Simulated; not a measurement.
# Se4I4As4, r2SCAN: a self-consistent calculation at fixed positions

Program: an electronic-structure code (development build), plane waves with its own PAW datasets. The cell is strained, with displaced atoms. It was generated, and needn't be a real material.

## Input

Lengths are in Å, energies in eV and positions fractional. Keys for the starting density, mixing and convergence are left out.

```yaml
crystal:
  lattice:
    - [8.876312, 0.003796, 0.05174]
    - [0.001799, 4.178049, 0.022522]
    - [-0.605437, 0.052152, 9.643986]
  atoms:
    - { symbol: Se, position: [0.100226, 0.081941, 0.229068] }
    - { symbol: Se, position: [0.411781, 0.578657, 0.323483] }
    - { symbol: Se, position: [0.888747, 0.914904, 0.830624] }
    - { symbol: Se, position: [0.583056, 0.476112, 0.649538] }
    - { symbol: I, position: [0.282155, 0.522676, 0.912283] }
    - { symbol: I, position: [0.233303, 0.98202, 0.625749] }
    - { symbol: I, position: [0.735876, 0.426993, 0.071499] }
    - { symbol: I, position: [0.803378, 0.994775, 0.449534] }
    - { symbol: As, position: [0.346438, 0.112939, 0.142242] }
    - { symbol: As, position: [0.128565, 0.641295, 0.364046] }
    - { symbol: As, position: [0.649452, 0.869971, 0.864812] }
    - { symbol: As, position: [0.890188, 0.268621, 0.627386] }
kpoints:
  mp_grid: { grid: [2, 4, 2], shift: [0.5, 0.5, 0.5] }
magnetization:
  spin_polarized: false
scf:
  occupations: { method: fermi_dirac }
  lower_state_search: "off"
hamiltonian:
  pseudopotentials: { kind: paw }
  xc: r2scan
basis:
  ecutwfc: 500
```

## Result

- Free energy: -71481.2180 eV per cell, -5956.7682 eV per atom (its zero depends on the PAW datasets)
- Energy extrapolated to zero smearing: -71481.2127 eV per cell
- Valence electrons: 192
- k-points at the start of the run: 8
- Spin: not polarised

Electrons near each atom are the smooth valence density's integral over a sphere (radii in Å: Se 1.40, I 1.40, As 1.40). The spheres may overlap, only waves up to 11 Å⁻¹ are summed, and the values aren't ionic charges.

| Atom | Electrons |
|---|---|
| Se 1 | 15.20 |
| Se 2 | 14.85 |
| Se 3 | 15.23 |
| Se 4 | 14.77 |
| I 5 | 15.04 |
| I 6 | 15.03 |
| I 7 | 15.06 |
| I 8 | 15.32 |
| As 9 | 13.77 |
| As 10 | 13.94 |
| As 11 | 13.95 |
| As 12 | 14.21 |

Long-wave Fourier components of the smooth valence density, as its integral over the cell times exp(-iG·r), in electrons:

| h k l | d, Å | Re | Im |
|---|---|---|---|
| 0 0 1 | 9.647 | -5.73 | 3.91 |
| 1 0 0 | 8.862 | 4.30 | -1.58 |
| 1 0 -1 | 6.719 | 17.6 | 3.25 |
| 1 0 1 | 6.349 | -43.3 | -0.68 |
| 0 0 2 | 4.824 | -13.3 | 1.76 |
| 2 0 0 | 4.431 | -35.1 | 8.65 |
| 1 0 -2 | 4.341 | -3.75 | 13.1 |
| 0 1 0 | 4.178 | 7.57 | 0.73 |
| 1 0 2 | 4.139 | -1.83 | 24.6 |
| 2 0 -1 | 4.116 | -10.6 | 7.41 |
| 2 0 1 | 3.942 | -16.7 | -3.69 |
| 0 1 1 | 3.849 | -11.0 | 4.23 |
| 0 1 -1 | 3.819 | 1.17 | -6.26 |
| 1 1 0 | 3.781 | 34.7 | -2.35 |

This state isn't known to be the ground state.
